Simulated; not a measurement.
# SnSrLi2Se4, PBE: a self-consistent calculation at fixed positions

Program: an electronic-structure code (development build), plane waves with its own PAW datasets. The cell is a known structure type with other elements put in, then strained and with its atoms displaced. It was generated, and needn't be a real material.

## Input

Lengths are in Å, energies in eV and positions fractional. Keys for the starting density, mixing and convergence are left out.

```yaml
crystal:
  lattice:
    - [-3.601827, 3.608344, 4.232142]
    - [3.460142, -3.606364, 4.111319]
    - [3.527066, 3.531603, -4.230476]
  atoms:
    - { symbol: Sn, position: [0.002465, 0.985333, 0.996071] }
    - { symbol: Sr, position: [0.453617, 0.475844, 0.983632] }
    - { symbol: Li, position: [0.301902, 0.776055, 0.546905] }
    - { symbol: Li, position: [0.749059, 0.275473, 0.512079] }
    - { symbol: Se, position: [0.056495, 0.049764, 0.435971] }
    - { symbol: Se, position: [0.984298, 0.385923, 0.024792] }
    - { symbol: Se, position: [0.622939, 0.623185, 0.605285] }
    - { symbol: Se, position: [0.404866, 0.009942, 0.038371] }
kpoints:
  mp_grid: { grid: [4, 4, 4], shift: [0.0, 0.5, 0.0] }
magnetization:
  spin_polarized: false
scf:
  occupations: { method: gaussian, width: 0.2013 }
  lower_state_search: "off"
hamiltonian:
  pseudopotentials: { kind: paw }
  xc: pbe
basis:
  ecutwfc: 420
```

## Result

- Free energy: -31862.8172 eV per cell, -3982.8522 eV per atom (its zero depends on the PAW datasets)
- Energy extrapolated to zero smearing: -31862.8172 eV per cell
- Valence electrons: 94
- k-points at the start of the run: 32
- Spin: not polarised

Electrons near each atom are the smooth valence density's integral over a sphere (radii in Å: Sn 1.40, Sr 1.40, Li 1.40, Se 1.40). The spheres may overlap, only waves up to 11 Å⁻¹ are summed, and the values aren't ionic charges.

| Atom | Electrons |
|---|---|
| Sn 1 | 12.38 |
| Sr 2 | 7.99 |
| Li 3 | 2.69 |
| Li 4 | 2.73 |
| Se 5 | 15.06 |
| Se 6 | 15.05 |
| Se 7 | 15.16 |
| Se 8 | 15.11 |

Long-wave Fourier components of the smooth valence density, as its integral over the cell times exp(-iG·r), in electrons:

| h k l | d, Å | Re | Im |
|---|---|---|---|
| 1 0 -1 | 5.446 | 12.4 | -0.63 |
| 0 1 -1 | 5.423 | 12.6 | -0.23 |
| 1 0 0 | 5.423 | 9.05 | -3.82 |
| 0 1 0 | 5.267 | 10.8 | -4.72 |
| 1 -1 0 | 5.045 | 18.9 | -1.22 |
| 0 0 1 | 4.940 | 16.8 | -0.51 |
| 1 1 -1 | 4.170 | -19.4 | 4.83 |
| 1 -1 1 | 3.569 | -22.3 | 6.60 |
| 1 -1 -1 | 3.491 | -20.1 | -6.51 |
| 2 0 -1 | 3.254 | 16.8 | 36.0 |
| 1 1 -2 | 3.225 | 18.6 | -32.4 |
| 0 2 -1 | 3.176 | 15.0 | 33.0 |
| 1 1 0 | 3.149 | 7.98 | -30.7 |
| 2 -1 0 | 3.008 | 1.14 | 16.2 |

This state isn't known to be the ground state.
